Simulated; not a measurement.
# Ga3S4, r2SCAN: a self-consistent calculation at fixed positions

Program: an electronic-structure code (development build), plane waves with its own PAW datasets. The cell is a crystal's, with a point defect. It was generated, and needn't be a real material.

## Input

Lengths are in Å, energies in eV and positions fractional. Keys for the starting density, mixing and convergence are left out.

```yaml
crystal:
  lattice:
    - [1.818214, 3.125606, 0.027561]
    - [-1.811709, 3.12185, -0.000167]
    - [0.119884, 0.068383, 15.44684]
  atoms:
    - { symbol: Ga, position: [0.403689, 0.230911, 0.184717] }
    - { symbol: Ga, position: [0.294809, 0.299082, 0.337625] }
    - { symbol: Ga, position: [0.65407, 0.656088, 0.838541] }
    - { symbol: S, position: [0.431126, 0.323283, 0.609894] }
    - { symbol: S, position: [0.669741, 0.668961, 0.093339] }
    - { symbol: S, position: [0.309175, 0.349667, 0.906883] }
    - { symbol: S, position: [0.659757, 0.712152, 0.384166] }
kpoints:
  mp_grid: { grid: [6, 6, 2], shift: [0.5, 0.5, 0.5] }
magnetization:
  spin_polarized: false
scf:
  occupations: { method: fermi_dirac }
  lower_state_search: "off"
hamiltonian:
  pseudopotentials: { kind: paw }
  xc: r2scan
basis:
  ecutwfc: 500
```

## Result

- Free energy: -14993.2654 eV per cell, -2141.8951 eV per atom (its zero depends on the PAW datasets)
- Energy extrapolated to zero smearing: -14993.2058 eV per cell
- Valence electrons: 63
- k-points at the start of the run: 36
- Spin: not polarised

Electrons near each atom are the smooth valence density's integral over a sphere (radii in Å: Ga 1.40, S 1.32). The spheres may overlap, only waves up to 11 Å⁻¹ are summed, and the values aren't ionic charges.

| Atom | Electrons |
|---|---|
| Ga 1 | 12.02 |
| Ga 2 | 12.66 |
| Ga 3 | 11.96 |
| S 4 | 4.72 |
| S 5 | 5.26 |
| S 6 | 5.34 |
| S 7 | 5.70 |

Long-wave Fourier components of the smooth valence density, as its integral over the cell times exp(-iG·r), in electrons:

| h k l | d, Å | Re | Im |
|---|---|---|---|
| 0 0 1 | 15.445 | 5.99 | -11.9 |
| 0 0 2 | 7.723 | -13.2 | 12.5 |
| 0 0 3 | 5.148 | -7.38 | 4.17 |
| 0 0 4 | 3.861 | -24.6 | -6.63 |
| 1 0 0 | 3.141 | -22.0 | -5.48 |
| 0 1 0 | 3.136 | -11.8 | -9.76 |
| 1 1 0 | 3.124 | -22.2 | 4.19 |
| 0 0 5 | 3.089 | 7.02 | 4.55 |
| 1 0 1 | 3.089 | -17.0 | 9.85 |
| 0 1 -1 | 3.078 | 14.5 | 8.24 |
| 0 1 1 | 3.068 | -18.2 | 1.55 |
| 1 0 -1 | 3.067 | 10.3 | 0.98 |
| 1 1 1 | 3.067 | 11.0 | 5.63 |
| 1 1 -1 | 3.056 | -13.5 | -15.5 |

This state isn't known to be the ground state.
